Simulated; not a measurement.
# TiFe6Sn6, r2SCAN: a self-consistent calculation at fixed positions

Program: an electronic-structure code (development build), plane waves with its own PAW datasets. The cell is disordered. It was generated, and needn't be a real material.

## Input

Lengths are in Å, energies in eV and positions fractional. Keys for the starting density, mixing and convergence are left out.

```yaml
crystal:
  lattice:
    - [6.113977, 0.140813, 0.032932]
    - [0.025213, 5.81371, -0.192405]
    - [-0.098268, -1.548463, 6.525168]
  atoms:
    - { symbol: Ti, position: [0.046833, 0.297505, 0.64236] }
    - { symbol: Fe, position: [0.356522, 0.518431, 0.480544] }
    - { symbol: Fe, position: [0.31533, 0.975931, 0.768594] }
    - { symbol: Fe, position: [0.780072, 0.955391, 0.24138] }
    - { symbol: Fe, position: [0.405401, 0.912695, 0.388318] }
    - { symbol: Fe, position: [0.830535, 0.530194, 0.010728] }
    - { symbol: Fe, position: [0.885133, 0.080231, 0.919372] }
    - { symbol: Sn, position: [0.160611, 0.811707, 0.061157] }
    - { symbol: Sn, position: [0.597002, 0.251094, 0.662965] }
    - { symbol: Sn, position: [0.430202, 0.190766, 0.141482] }
    - { symbol: Sn, position: [0.008385, 0.795244, 0.507814] }
    - { symbol: Sn, position: [0.762467, 0.419589, 0.356305] }
    - { symbol: Sn, position: [0.67209, 0.711322, 0.722838] }
kpoints:
  mp_grid: { grid: [3, 3, 3], shift: [0.5, 0.5, 0.5] }
magnetization:
  spin_polarized: false
scf:
  occupations: { method: fermi_dirac }
  lower_state_search: "off"
hamiltonian:
  pseudopotentials: { kind: paw }
  xc: r2scan
basis:
  ecutwfc: 500
```

## Result

- Free energy: -65637.9993 eV per cell, -5049.0769 eV per atom (its zero depends on the PAW datasets)
- Energy extrapolated to zero smearing: -65637.6817 eV per cell
- Valence electrons: 192
- k-points at the start of the run: 14
- Spin: not polarised

Electrons near each atom are the smooth valence density's integral over a sphere (radii in Å: Ti 1.40, Fe 1.40, Sn 1.40). The spheres may overlap, only waves up to 11 Å⁻¹ are summed, and the values aren't ionic charges.

| Atom | Electrons |
|---|---|
| Ti 1 | 10.76 |
| Fe 2 | 15.87 |
| Fe 3 | 15.89 |
| Fe 4 | 15.78 |
| Fe 5 | 15.75 |
| Fe 6 | 15.69 |
| Fe 7 | 15.68 |
| Sn 8 | 12.47 |
| Sn 9 | 12.56 |
| Sn 10 | 12.49 |
| Sn 11 | 12.61 |
| Sn 12 | 12.74 |
| Sn 13 | 12.67 |

Long-wave Fourier components of the smooth valence density, as its integral over the cell times exp(-iG·r), in electrons:

| h k l | d, Å | Re | Im |
|---|---|---|---|
| 0 0 1 | 6.471 | -11.5 | 2.40 |
| 1 0 0 | 6.113 | -3.29 | 14.2 |
| 0 1 0 | 5.611 | 20.4 | 6.54 |
| 0 1 -1 | 4.928 | 8.36 | -3.92 |
| 1 0 -1 | 4.461 | 14.9 | 10.5 |
| 1 0 1 | 4.426 | 25.1 | 19.8 |
| 1 1 0 | 4.184 | 7.34 | -6.45 |
| 1 -1 0 | 4.085 | -11.4 | -22.5 |
| 1 1 -1 | 3.889 | -23.3 | -4.57 |
| 1 -1 1 | 3.787 | -2.00 | -5.53 |
| 0 1 1 | 3.776 | 20.7 | -4.86 |
| 0 0 2 | 3.235 | 5.43 | -0.25 |
| 1 1 1 | 3.230 | 16.2 | -4.56 |
| 1 -1 -1 | 3.196 | 1.16 | -18.9 |

This state isn't known to be the ground state.
